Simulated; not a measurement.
# Li6Pr2I4, PBE: a self-consistent calculation at fixed positions

Program: an electronic-structure code (development build), plane waves with its own PAW datasets. The cell is a known structure type with other elements put in, at an estimated volume. It was generated, and needn't be a real material.

## Input

Lengths are in Å, energies in eV and positions fractional. Keys for the starting density, mixing and convergence are left out.

```yaml
crystal:
  lattice:
    - [2.43717843, 4.2213143, 0.0]
    - [-4.87435686, 8.44262859, 0.0]
    - [0.0, 0.0, 7.76407271]
  atoms:
    - { symbol: Li, position: [0.3333, 0.1667, 0.641] }
    - { symbol: Li, position: [0.3333, 0.6667, 0.641] }
    - { symbol: Li, position: [0.6667, 0.3333, 0.359] }
    - { symbol: Li, position: [0.6667, 0.8333, 0.359] }
    - { symbol: Li, position: [0.0, 0.0, 0.5] }
    - { symbol: Li, position: [0.0, 0.5, 0.5] }
    - { symbol: Pr, position: [0.0, 0.0, 0.0], spin: 2.0 }
    - { symbol: Pr, position: [0.0, 0.5, 0.0], spin: -2.0 }
    - { symbol: I, position: [0.3333, 0.1667, 0.25062] }
    - { symbol: I, position: [0.3333, 0.6667, 0.25062] }
    - { symbol: I, position: [0.6667, 0.3333, 0.74938] }
    - { symbol: I, position: [0.6667, 0.8333, 0.74938] }
kpoints:
  mp_grid: { grid: [4, 2, 3], shift: [0.0, 0.0, 0.0] }
magnetization:
  spin_polarized: true
scf:
  occupations: { method: fermi_dirac, width: 0.0237 }
hamiltonian:
  pseudopotentials: { kind: paw }
  xc: pbe
basis:
  ecutwfc: 420
```

## Result

- Free energy: -45153.2709 eV per cell, -3762.7726 eV per atom (its zero depends on the PAW datasets)
- Energy extrapolated to zero smearing: -45153.2578 eV per cell
- Valence electrons: 112
- k-points at the start of the run: 11
- Spin: collinear
- Total spin moment of the cell: about 0.0 μB

Electrons near each atom are the smooth valence density's integral over a sphere (radii in Å: Li 1.40, Pr 1.40, I 1.40). The spheres may overlap, only waves up to 11 Å⁻¹ are summed, and the values aren't ionic charges. The spin moments are the program's own, from other spheres that don't overlap.

| Atom | Electrons | Spin moment, μB |
|---|---|---|
| Li 1 | 2.54 | 0.00 |
| Li 2 | 2.54 | 0.00 |
| Li 3 | 2.54 | 0.00 |
| Li 4 | 2.54 | 0.00 |
| Li 5 | 2.50 | 0.01 |
| Li 6 | 2.50 | -0.01 |
| Pr 7 | 10.47 | 2.66 |
| Pr 8 | 10.47 | -2.66 |
| I 9 | 15.08 | 0.00 |
| I 10 | 15.08 | 0.00 |
| I 11 | 15.08 | 0.00 |
| I 12 | 15.08 | 0.00 |

Long-wave Fourier components of the smooth valence density, as its integral over the cell times exp(-iG·r), in electrons:

| h k l | d, Å | Re | Im |
|---|---|---|---|
| 0 0 1 | 7.764 | 10.1 | 0.00 |
| 0 2 0 | 4.221 | -9.07 | 0.00 |
| 1 0 0 | 4.221 | -9.02 | 0.00 |
| 1 2 0 | 4.221 | -9.02 | 0.00 |
| 0 0 2 | 3.882 | -30.9 | 0.00 |
| 0 2 1 | 3.709 | -22.4 | 0.00 |
| 0 2 -1 | 3.709 | 48.5 | 0.00 |
| 1 0 1 | 3.709 | -22.4 | 0.00 |
| 1 0 -1 | 3.709 | 48.5 | 0.00 |
| 1 2 1 | 3.709 | 48.5 | 0.00 |
| 1 2 -1 | 3.709 | -22.4 | 0.00 |
| 0 2 2 | 2.857 | 28.6 | 0.00 |
| 0 2 -2 | 2.857 | 39.6 | 0.00 |
| 1 0 2 | 2.857 | 28.5 | 0.00 |

This state isn't known to be the ground state. An open f shell has many self-consistent states, and a run often ends in a higher one.
